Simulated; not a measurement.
# Ru2Sn8O2, a composed functional: a self-consistent calculation at fixed positions

Program: an electronic-structure code (development build), plane waves with its own PAW datasets. The cell is a known structure type with other elements put in, at an estimated volume. It was generated, and needn't be a real material.

## Input

Lengths are in Å, energies in eV and positions fractional. Keys for the starting density, mixing and convergence are left out.

```yaml
crystal:
  lattice:
    - [0.0, 6.541965, 0.0]
    - [6.541965, 0.0, 0.0]
    - [3.270983, 3.270983, -5.42061]
  atoms:
    - { symbol: Ru, position: [0.25, 0.25, 0.5] }
    - { symbol: Ru, position: [0.75, 0.75, 0.5] }
    - { symbol: Sn, position: [0.70555, 0.51527, 0.27918] }
    - { symbol: Sn, position: [0.51527, 0.01527, 0.27918] }
    - { symbol: Sn, position: [0.01527, 0.20555, 0.27918] }
    - { symbol: Sn, position: [0.20555, 0.70555, 0.27918] }
    - { symbol: Sn, position: [0.79445, 0.29445, 0.72082] }
    - { symbol: Sn, position: [0.98473, 0.79445, 0.72082] }
    - { symbol: Sn, position: [0.48473, 0.98473, 0.72082] }
    - { symbol: Sn, position: [0.29445, 0.48473, 0.72082] }
    - { symbol: O, position: [0.0, 0.0, 0.0] }
    - { symbol: O, position: [0.5, 0.5, 0.0] }
kpoints:
  mp_grid: { grid: [3, 3, 4], shift: [0.0, 0.0, 0.0] }
magnetization:
  spin_polarized: false
scf:
  occupations: { method: fermi_dirac, width: 0.0978 }
  lower_state_search: "off"
hamiltonian:
  pseudopotentials: { kind: paw }
  xc: { exchange: r2scan, correlation: pbesol }
basis:
  ecutwfc: 500
```

## Result

- Free energy: -61310.9469 eV per cell, -5109.2456 eV per atom (its zero depends on the PAW datasets)
- Energy extrapolated to zero smearing: -61310.8462 eV per cell
- Valence electrons: 156
- k-points at the start of the run: 14
- Spin: not polarised

Electrons near each atom are the smooth valence density's integral over a sphere (radii in Å: Ru 1.40, Sn 1.40, O 0.95). The spheres may overlap, only waves up to 11 Å⁻¹ are summed, and the values aren't ionic charges.

| Atom | Electrons |
|---|---|
| Ru 1 | 15.28 |
| Ru 2 | 15.28 |
| Sn 3 | 12.29 |
| Sn 4 | 12.30 |
| Sn 5 | 12.29 |
| Sn 6 | 12.29 |
| Sn 7 | 12.29 |
| Sn 8 | 12.29 |
| Sn 9 | 12.30 |
| Sn 10 | 12.29 |
| O 11 | 5.42 |
| O 12 | 5.42 |

Long-wave Fourier components of the smooth valence density, as its integral over the cell times exp(-iG·r), in electrons:

| h k l | d, Å | Re | Im |
|---|---|---|---|
| 0 0 1 | 5.421 | -32.9 | 0.00 |
| 1 1 1 | 4.626 | 9.13 | 0.00 |
| 1 -1 0 | 4.626 | 9.13 | 0.00 |
| 1 1 2 | 3.519 | -8.02 | 0.00 |
| 1 -1 1 | 3.519 | -8.03 | 0.00 |
| 1 -1 -1 | 3.519 | -8.03 | 0.00 |
| 1 1 0 | 3.519 | -8.03 | 0.00 |
| 0 2 1 | 3.271 | 4.88 | 0.00 |
| 2 0 1 | 3.271 | 4.88 | 0.00 |
| 1 2 2 | 2.825 | 30.4 | 0.00 |
| 1 -2 0 | 2.825 | -30.4 | 0.00 |
| 1 -2 -1 | 2.825 | -30.4 | 0.00 |
| 2 1 2 | 2.825 | -30.4 | 0.00 |
| 2 -1 0 | 2.825 | 30.4 | 0.00 |

This state isn't known to be the ground state.
